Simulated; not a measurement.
# CsCd3PbF3, r2SCAN with spin-orbit coupling: a self-consistent calculation at fixed positions

Program: an electronic-structure code (development build), plane waves with its own PAW datasets. The cell is a crystal's, with a point defect. It was generated, and needn't be a real material.

## Input

Lengths are in Å, energies in eV and positions fractional. Keys for the starting density, mixing and convergence are left out.

```yaml
crystal:
  lattice:
    - [4.39249, -0.002576, 0.021641]
    - [-0.002576, 4.352984, 0.009169]
    - [0.051888, 0.021984, 10.330297]
  atoms:
    - { symbol: Cs, position: [0.979641, 0.012674, 0.511299] }
    - { symbol: Cd, position: [0.018914, 0.520967, 0.149811] }
    - { symbol: Cd, position: [0.542211, 0.993525, 0.14829] }
    - { symbol: Pb, position: [0.945847, 0.450883, 0.858095] }
    - { symbol: Cd, position: [0.494455, 0.003896, 0.840392] }
    - { symbol: F, position: [0.510694, 0.502042, 0.304638] }
    - { symbol: F, position: [0.502449, 0.502396, 0.689321] }
    - { symbol: F, position: [0.95669, 0.968835, 0.999261] }
kpoints:
  mp_grid: { grid: [4, 4, 2], shift: [0.0, 0.5, 0.0] }
magnetization:
  noncollinear: true
  spin_orbit: true
scf:
  occupations: { method: cold, width: 0.0103 }
hamiltonian:
  pseudopotentials: { kind: paw_fr }
  xc: r2scan
basis:
  ecutwfc: 500
```

## Result

- Free energy: -44770.2741 eV per cell, -5596.2843 eV per atom (its zero depends on the PAW datasets)
- Energy extrapolated to zero smearing: -44770.2741 eV per cell
- Valence electrons: 104
- k-points at the start of the run: 16
- Spin: spinor wavefunctions, with every site's spin moment under 0.01 μB

Electrons near each atom are the smooth valence density's integral over a sphere (radii in Å: Cs 1.40, Cd 1.40, Pb 1.40, F 0.96). The spheres may overlap, only waves up to 11 Å⁻¹ are summed, and the values aren't ionic charges.

| Atom | Electrons |
|---|---|
| Cs 1 | 6.66 |
| Cd 2 | 18.60 |
| Cd 3 | 18.60 |
| Pb 4 | 12.00 |
| Cd 5 | 18.67 |
| F 6 | 6.64 |
| F 7 | 6.66 |
| F 8 | 6.71 |

Long-wave Fourier components of the smooth valence density, as its integral over the cell times exp(-iG·r), in electrons:

| h k l | d, Å | Re | Im |
|---|---|---|---|
| 0 0 1 | 10.330 | 35.4 | -4.04 |
| 0 0 2 | 5.165 | -17.3 | -7.61 |
| 1 0 0 | 4.392 | -8.02 | 7.98 |
| 0 1 0 | 4.353 | 5.22 | 0.28 |
| 1 0 1 | 4.057 | 3.16 | -2.29 |
| 1 0 -1 | 4.028 | 3.13 | 10.2 |
| 0 1 1 | 4.017 | 13.6 | 7.66 |
| 0 1 -1 | 4.005 | 4.03 | -5.57 |
| 0 0 3 | 3.443 | -37.1 | -2.32 |
| 1 0 2 | 3.363 | 21.5 | -5.10 |
| 0 1 2 | 3.336 | 18.8 | 5.68 |
| 1 0 -2 | 3.330 | 22.2 | 6.56 |
| 0 1 -2 | 3.322 | 8.56 | -4.33 |
| 1 -1 0 | 3.094 | -28.1 | 3.64 |

This state isn't known to be the ground state.
